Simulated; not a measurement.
# Rh4Zr4Ge4, r2SCAN with spin-orbit coupling: a self-consistent calculation at fixed positions

Program: an electronic-structure code (development build), plane waves with its own PAW datasets. The cell is a known structure type with other elements put in, at an estimated volume. It was generated, and needn't be a real material.

## Input

Lengths are in Å, energies in eV and positions fractional. Keys for the starting density, mixing and convergence are left out.

```yaml
crystal:
  lattice:
    - [6.853462, 0.0, 0.0]
    - [0.0, 4.120934, 0.0]
    - [0.0, 0.0, 6.569323]
  atoms:
    - { symbol: Rh, position: [0.63935, 0.25, 0.42977] }
    - { symbol: Rh, position: [0.86065, 0.75, 0.92977] }
    - { symbol: Rh, position: [0.13935, 0.25, 0.07023] }
    - { symbol: Rh, position: [0.36065, 0.75, 0.57023] }
    - { symbol: Zr, position: [0.98464, 0.25, 0.6748] }
    - { symbol: Zr, position: [0.51536, 0.75, 0.1748] }
    - { symbol: Zr, position: [0.48464, 0.25, 0.8252] }
    - { symbol: Zr, position: [0.01536, 0.75, 0.3252] }
    - { symbol: Ge, position: [0.30369, 0.25, 0.39051] }
    - { symbol: Ge, position: [0.19631, 0.75, 0.89051] }
    - { symbol: Ge, position: [0.80369, 0.25, 0.10949] }
    - { symbol: Ge, position: [0.69631, 0.75, 0.60949] }
kpoints:
  mp_grid: { grid: [3, 5, 3], shift: [0.0, 0.0, 0.0] }
magnetization:
  noncollinear: true
  spin_orbit: true
scf:
  occupations: { method: fermi_dirac }
hamiltonian:
  pseudopotentials: { kind: paw_fr }
  xc: r2scan
basis:
  ecutwfc: 500
```

## Result

- Free energy: -59603.1962 eV per cell, -4966.9330 eV per atom (its zero depends on the PAW datasets)
- Energy extrapolated to zero smearing: -59603.0862 eV per cell
- Valence electrons: 172
- k-points at the start of the run: 12
- Spin: spinor wavefunctions, with every site's spin moment under 0.01 μB

Electrons near each atom are the smooth valence density's integral over a sphere (radii in Å: Rh 1.40, Zr 1.40, Ge 1.40). The spheres may overlap, only waves up to 11 Å⁻¹ are summed, and the values aren't ionic charges.

| Atom | Electrons |
|---|---|
| Rh 1 | 16.82 |
| Rh 2 | 16.82 |
| Rh 3 | 16.82 |
| Rh 4 | 16.82 |
| Zr 5 | 10.11 |
| Zr 6 | 10.11 |
| Zr 7 | 10.11 |
| Zr 8 | 10.11 |
| Ge 9 | 13.75 |
| Ge 10 | 13.75 |
| Ge 11 | 13.75 |
| Ge 12 | 13.75 |

Long-wave Fourier components of the smooth valence density, as its integral over the cell times exp(-iG·r), in electrons:

| h k l | d, Å | Re | Im |
|---|---|---|---|
| 1 0 1 | 4.742 | 28.7 | 0.00 |
| 1 0 -1 | 4.742 | 28.7 | 0.00 |
| 0 1 1 | 3.491 | -22.6 | 0.00 |
| 0 1 -1 | 3.491 | 22.6 | 0.00 |
| 2 0 0 | 3.427 | -14.3 | 0.00 |
| 0 0 2 | 3.285 | 21.9 | 0.00 |
| 1 1 1 | 3.111 | -3.02 | 0.00 |
| 1 1 -1 | 3.111 | -3.02 | 0.00 |
| 1 -1 1 | 3.111 | 3.02 | 0.00 |
| 1 -1 -1 | 3.111 | 3.02 | 0.00 |
| 2 0 1 | 3.038 | -6.94 | 0.00 |
| 2 0 -1 | 3.038 | 6.94 | 0.00 |
| 1 0 2 | 2.962 | 12.4 | 0.00 |
| 1 0 -2 | 2.962 | -12.4 | 0.00 |

This state isn't known to be the ground state.
